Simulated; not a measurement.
# As4Be2, r2SCAN: a self-consistent calculation at fixed positions

Program: an electronic-structure code (development build), plane waves with its own PAW datasets. The cell is a known structure type with other elements put in, at an estimated volume. It was generated, and needn't be a real material.

## Input

Lengths are in Å, energies in eV and positions fractional. Keys for the starting density, mixing and convergence are left out.

```yaml
crystal:
  lattice:
    - [0.0, 0.0, 4.849349]
    - [4.841314, 0.0, 0.0]
    - [2.420657, 4.546415, -2.424675]
  atoms:
    - { symbol: As, position: [0.11811, 0.1032, 0.23622] }
    - { symbol: As, position: [0.88189, 0.8968, 0.76378] }
    - { symbol: As, position: [0.38189, 0.33942, 0.76378] }
    - { symbol: As, position: [0.61811, 0.66058, 0.23622] }
    - { symbol: Be, position: [0.25, 0.0, 0.0] }
    - { symbol: Be, position: [0.75, 0.0, 0.0] }
kpoints:
  mp_grid: { grid: [4, 4, 4], shift: [0.0, 0.0, 0.0] }
magnetization:
  spin_polarized: false
scf:
  occupations: { method: fermi_dirac }
  lower_state_search: "off"
hamiltonian:
  pseudopotentials: { kind: paw }
  xc: r2scan
basis:
  ecutwfc: 500
```

## Result

- Free energy: -19638.4442 eV per cell, -3273.0740 eV per atom (its zero depends on the PAW datasets)
- Energy extrapolated to zero smearing: -19638.4089 eV per cell
- Valence electrons: 64
- k-points at the start of the run: 18
- Spin: not polarised

Electrons near each atom are the smooth valence density's integral over a sphere (radii in Å: As 1.40, Be 1.31). The spheres may overlap, only waves up to 11 Å⁻¹ are summed, and the values aren't ionic charges.

| Atom | Electrons |
|---|---|
| As 1 | 14.10 |
| As 2 | 14.10 |
| As 3 | 14.10 |
| As 4 | 14.10 |
| Be 5 | 3.74 |
| Be 6 | 3.74 |

Long-wave Fourier components of the smooth valence density, as its integral over the cell times exp(-iG·r), in electrons:

| h k l | d, Å | Re | Im |
|---|---|---|---|
| 0 0 1 | 4.546 | 6.77 | 0.00 |
| 0 1 0 | 4.273 | 8.75 | 0.00 |
| 0 1 1 | 4.273 | 8.75 | 0.00 |
| 1 1 1 | 2.736 | -36.8 | 0.00 |
| 1 1 -1 | 2.736 | 36.8 | 0.00 |
| 1 -1 0 | 2.736 | 36.8 | 0.00 |
| 1 -1 -2 | 2.736 | -36.8 | 0.00 |
| 0 1 2 | 2.569 | -2.84 | 0.00 |
| 0 1 -1 | 2.569 | -2.84 | 0.00 |
| 2 0 -1 | 2.425 | 33.3 | 0.00 |
| 0 2 1 | 2.421 | -31.2 | 0.00 |
| 0 0 2 | 2.273 | -31.3 | 0.00 |
| 2 0 0 | 2.139 | 2.16 | 0.00 |
| 2 0 -2 | 2.139 | 2.16 | 0.00 |

This state isn't known to be the ground state.
